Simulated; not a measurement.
# Li4P6C2, a composed functional: a self-consistent calculation at fixed positions

Program: an electronic-structure code (development build), plane waves with its own PAW datasets. The cell is a known structure type with other elements put in, at an estimated volume. It was generated, and needn't be a real material.

## Input

Lengths are in Å, energies in eV and positions fractional. Keys for the starting density, mixing and convergence are left out.

```yaml
crystal:
  lattice:
    - [4.779015, 2.848042, 0.0]
    - [4.779015, -2.848042, 0.0]
    - [2.933769, 0.0, -6.437556]
  atoms:
    - { symbol: Li, position: [0.653, 0.753, 0.16] }
    - { symbol: Li, position: [0.247, 0.347, 0.34] }
    - { symbol: Li, position: [0.347, 0.247, 0.84] }
    - { symbol: Li, position: [0.753, 0.653, 0.66] }
    - { symbol: P, position: [0.078, 0.212, 0.68] }
    - { symbol: P, position: [0.788, 0.922, 0.82] }
    - { symbol: P, position: [0.922, 0.788, 0.32] }
    - { symbol: P, position: [0.212, 0.078, 0.18] }
    - { symbol: C, position: [0.057, 0.943, 0.75] }
    - { symbol: C, position: [0.943, 0.057, 0.25] }
    - { symbol: P, position: [0.313, 0.687, 0.75] }
    - { symbol: P, position: [0.687, 0.313, 0.25] }
kpoints:
  mp_grid: { grid: [4, 4, 3], shift: [0.5, 0.5, 0.0] }
magnetization:
  spin_polarized: false
scf:
  occupations: { method: fermi_dirac }
  lower_state_search: "off"
hamiltonian:
  pseudopotentials: { kind: paw }
  xc: { exchange: r2scan, correlation: pbe }
basis:
  ecutwfc: 500
```

## Result

- Free energy: -5861.8229 eV per cell, -488.4852 eV per atom (its zero depends on the PAW datasets)
- Energy extrapolated to zero smearing: -5861.7372 eV per cell
- Valence electrons: 50
- k-points at the start of the run: 16
- Spin: not polarised

Electrons near each atom are the smooth valence density's integral over a sphere (radii in Å: Li 1.40, P 1.39, C 1.06). The spheres may overlap, only waves up to 11 Å⁻¹ are summed, and the values aren't ionic charges.

| Atom | Electrons |
|---|---|
| Li 1 | 3.49 |
| Li 2 | 3.49 |
| Li 3 | 3.49 |
| Li 4 | 3.49 |
| P 5 | 5.65 |
| P 6 | 5.65 |
| P 7 | 5.65 |
| P 8 | 5.65 |
| C 9 | 5.54 |
| C 10 | 5.54 |
| P 11 | 5.53 |
| P 12 | 5.53 |

Long-wave Fourier components of the smooth valence density, as its integral over the cell times exp(-iG·r), in electrons:

| h k l | d, Å | Re | Im |
|---|---|---|---|
| 0 1 0 | 4.765 | 8.29 | 0.00 |
| 1 0 0 | 4.765 | 8.29 | 0.00 |
| 1 1 0 | 4.349 | 1.63 | 0.00 |
| 0 1 1 | 4.329 | -1.25 | 0.00 |
| 1 0 1 | 4.329 | 1.25 | 0.00 |
| 0 1 -1 | 3.471 | 6.00 | 0.00 |
| 1 0 -1 | 3.471 | -6.00 | 0.00 |
| 1 1 2 | 3.331 | -16.0 | 0.00 |
| 0 0 2 | 3.219 | -17.9 | 0.00 |
| 0 1 2 | 3.002 | -2.68 | 0.00 |
| 1 0 2 | 3.002 | -2.68 | 0.00 |
| 1 -1 0 | 2.848 | 11.5 | 0.00 |
| 1 2 1 | 2.779 | -8.24 | 0.00 |
| 2 1 1 | 2.779 | 8.24 | 0.00 |

This state isn't known to be the ground state.
